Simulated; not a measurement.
# La12Ge12Br8, RPBE: a self-consistent calculation at fixed positions

Program: an electronic-structure code (development build), plane waves with its own PAW datasets. The cell is a slab in vacuum. It was generated, and needn't be a real material.

## Input

Lengths are in Å, energies in eV and positions fractional. Keys for the starting density, mixing and convergence are left out.

```yaml
crystal:
  lattice:
    - [12.013846, 0.0, 0.0]
    - [2.17735, -9.453396, 0.0]
    - [0.0, 0.0, 24.91390577]
  atoms:
    - { symbol: La, position: [0.740368, 0.283574, 0.47510186] }
    - { symbol: La, position: [0.646828, 0.219499, 0.63698835] }
    - { symbol: La, position: [0.060153, 0.567093, 0.45800212] }
    - { symbol: La, position: [0.939682, 0.506121, 0.62423007] }
    - { symbol: Ge, position: [0.712728, 0.174546, 0.34609403] }
    - { symbol: Ge, position: [0.580227, 0.107862, 0.51344659] }
    - { symbol: Ge, position: [0.216648, 0.779239, 0.40685803] }
    - { symbol: Ge, position: [0.111273, 0.71165, 0.58293584] }
    - { symbol: La, position: [0.758092, 0.903914, 0.43521861] }
    - { symbol: La, position: [0.627923, 0.798173, 0.59301994] }
    - { symbol: La, position: [0.055695, 0.003247, 0.48826792] }
    - { symbol: La, position: [0.172902, 0.08327, 0.34117493] }
    - { symbol: La, position: [0.482759, 0.754162, 0.36053616] }
    - { symbol: La, position: [0.364896, 0.663235, 0.51862018] }
    - { symbol: La, position: [0.470004, 0.19356, 0.39960937] }
    - { symbol: La, position: [0.321913, 0.114141, 0.57045903] }
    - { symbol: Ge, position: [0.511389, 0.889076, 0.48347207] }
    - { symbol: Ge, position: [0.379252, 0.788239, 0.6469866] }
    - { symbol: Ge, position: [0.305039, 0.990821, 0.45274514] }
    - { symbol: Ge, position: [0.153005, 0.921065, 0.60739768] }
    - { symbol: Br, position: [0.804468, 0.583175, 0.40735779] }
    - { symbol: Br, position: [0.690212, 0.474823, 0.57426394] }
    - { symbol: Br, position: [0.130732, 0.395875, 0.3521402] }
    - { symbol: Br, position: [0.982365, 0.292036, 0.52292547] }
    - { symbol: Ge, position: [0.933585, 0.120657, 0.38504829] }
    - { symbol: Ge, position: [0.790938, 0.014162, 0.54980946] }
    - { symbol: Ge, position: [0.001952, 0.856438, 0.37162101] }
    - { symbol: Ge, position: [0.870192, 0.761791, 0.54771967] }
    - { symbol: Br, position: [0.522426, 0.496138, 0.44265184] }
    - { symbol: Br, position: [0.431537, 0.423881, 0.61316546] }
    - { symbol: Br, position: [0.294372, 0.355821, 0.49021054] }
    - { symbol: Br, position: [0.157929, 0.285059, 0.65882507] }
kpoints:
  mp_grid: { grid: [2, 2, 1], shift: [0.5, 0.0, 0.0] }
magnetization:
  spin_polarized: false
scf:
  occupations: { method: fermi_dirac }
  lower_state_search: "off"
hamiltonian:
  pseudopotentials: { kind: paw }
  xc: rpbe
efield:
  axis: 3
  dipole_correction: true
basis:
  ecutwfc: 420
```

## Result

- Free energy: -149064.7220 eV per cell, -4658.2726 eV per atom (its zero depends on the PAW datasets)
- Energy extrapolated to zero smearing: -149064.2968 eV per cell
- Valence electrons: 356
- k-points at the start of the run: 2
- Spin: not polarised

Electrons near each atom are the smooth valence density's integral over a sphere (radii in Å: La 1.40, Ge 1.40, Br 1.40). The spheres may overlap, only waves up to 11 Å⁻¹ are summed, and the values aren't ionic charges.

| Atom | Electrons |
|---|---|
| La 1 | 8.19 |
| La 2 | 8.17 |
| La 3 | 8.07 |
| La 4 | 8.13 |
| Ge 5 | 12.60 |
| Ge 6 | 12.96 |
| Ge 7 | 12.80 |
| Ge 8 | 12.85 |
| La 9 | 8.19 |
| La 10 | 8.19 |
| La 11 | 8.22 |
| La 12 | 8.17 |
| La 13 | 8.13 |
| La 14 | 8.13 |
| La 15 | 8.17 |
| La 16 | 8.11 |
| Ge 17 | 12.95 |
| Ge 18 | 12.52 |
| Ge 19 | 12.88 |
| Ge 20 | 12.83 |
| Br 21 | 6.06 |
| Br 22 | 6.13 |
| Br 23 | 6.09 |
| Br 24 | 6.15 |
| Ge 25 | 12.88 |
| Ge 26 | 12.97 |
| Ge 27 | 12.80 |
| Ge 28 | 12.91 |
| Br 29 | 6.17 |
| Br 30 | 6.09 |
| Br 31 | 6.14 |
| Br 32 | 6.07 |

Long-wave Fourier components of the smooth valence density, as the integral over the cell of the density times exp(-iG·r), in electrons:

| h k l | d, Å | Re | Im |
|---|---|---|---|
| 0 0 1 | 24.914 | -291 | -11.1 |
| 0 0 2 | 12.457 | 141 | 11.0 |
| 1 0 0 | 11.707 | 5.72 | -8.36 |
| 1 0 1 | 10.596 | 3.33 | -8.11 |
| 1 0 -1 | 10.596 | -7.53 | 14.1 |
| 0 1 0 | 9.453 | 67.3 | 23.5 |
| 0 1 1 | 8.838 | -70.0 | -43.7 |
| 0 1 -1 | 8.838 | -42.6 | -3.66 |
| 1 0 2 | 8.531 | -10.2 | 19.8 |
| 1 0 -2 | 8.531 | -3.95 | -3.37 |
| 1 1 0 | 8.325 | 28.1 | 9.66 |
| 0 0 3 | 8.305 | -0.40 | 0.59 |
| 1 1 1 | 7.896 | -15.6 | -26.7 |
| 1 1 -1 | 7.896 | -21.1 | 0.81 |

This state isn't known to be the ground state.
